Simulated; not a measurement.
# ZrAl2O6Cl, PBE: a self-consistent calculation at fixed positions

Program: an electronic-structure code (development build), plane waves with its own PAW datasets. The cell is a known structure type with other elements put in, then strained and with its atoms displaced. It was generated, and needn't be a real material.

## Input

Lengths are in Å, energies in eV and positions fractional. Keys for the starting density, mixing and convergence are left out.

```yaml
crystal:
  lattice:
    - [5.143667, 0.044181, -0.014178]
    - [-2.533571, 4.657701, 0.012416]
    - [-0.019895, 0.008632, 7.088085]
  atoms:
    - { symbol: Zr, position: [0.996038, 0.997503, 0.992705] }
    - { symbol: Al, position: [0.322008, 0.661223, 0.993912] }
    - { symbol: Al, position: [0.664663, 0.325678, 0.001708] }
    - { symbol: O, position: [0.990546, 0.631874, 0.133762] }
    - { symbol: O, position: [0.360336, 0.371128, 0.130026] }
    - { symbol: O, position: [0.627618, 0.987879, 0.131463] }
    - { symbol: O, position: [0.358588, 0.987827, 0.863088] }
    - { symbol: O, position: [0.639584, 0.648183, 0.865784] }
    - { symbol: O, position: [0.99818, 0.358231, 0.879041] }
    - { symbol: Cl, position: [0.005906, 0.998767, 0.503395] }
kpoints:
  mp_grid: { grid: [4, 4, 3], shift: [0.0, 0.0, 0.0] }
magnetization:
  spin_polarized: false
scf:
  occupations: { method: fermi_dirac }
  lower_state_search: "off"
hamiltonian:
  pseudopotentials: { kind: paw }
  xc: pbe
basis:
  ecutwfc: 420
```

## Result

- Free energy: -9747.6953 eV per cell, -974.7695 eV per atom (its zero depends on the PAW datasets)
- Energy extrapolated to zero smearing: -9747.5272 eV per cell
- Valence electrons: 61
- k-points at the start of the run: 26
- Spin: not polarised

Electrons near each atom are the smooth valence density's integral over a sphere (radii in Å: Zr 1.40, Al 1.40, O 0.95, Cl 1.28). The spheres may overlap, only waves up to 11 Å⁻¹ are summed, and the values aren't ionic charges.

| Atom | Electrons |
|---|---|
| Zr 1 | 10.33 |
| Al 2 | 3.84 |
| Al 3 | 3.48 |
| O 4 | 5.67 |
| O 5 | 5.67 |
| O 6 | 5.67 |
| O 7 | 5.68 |
| O 8 | 5.67 |
| O 9 | 5.76 |
| Cl 10 | 5.84 |

Long-wave Fourier components of the smooth valence density, as its integral over the cell times exp(-iG·r), in electrons:

| h k l | d, Å | Re | Im |
|---|---|---|---|
| 0 0 1 | 7.088 | 31.4 | 0.53 |
| 0 1 0 | 4.679 | 8.91 | 1.16 |
| 1 0 0 | 4.540 | 8.79 | 0.03 |
| 1 -1 0 | 4.476 | 8.60 | 0.73 |
| 0 1 1 | 3.909 | -0.64 | 1.60 |
| 0 1 -1 | 3.901 | -0.12 | -0.81 |
| 1 0 -1 | 3.829 | 0.08 | 0.09 |
| 1 0 1 | 3.816 | 0.32 | 0.65 |
| 1 -1 -1 | 3.795 | -0.27 | 0.76 |
| 1 -1 1 | 3.774 | -0.19 | 1.54 |
| 0 0 2 | 3.544 | 10.5 | 0.45 |
| 0 1 2 | 2.829 | 7.90 | 0.23 |
| 0 1 -2 | 2.822 | 8.05 | -1.62 |
| 1 0 -2 | 2.799 | 9.08 | -0.68 |

This state isn't known to be the ground state.
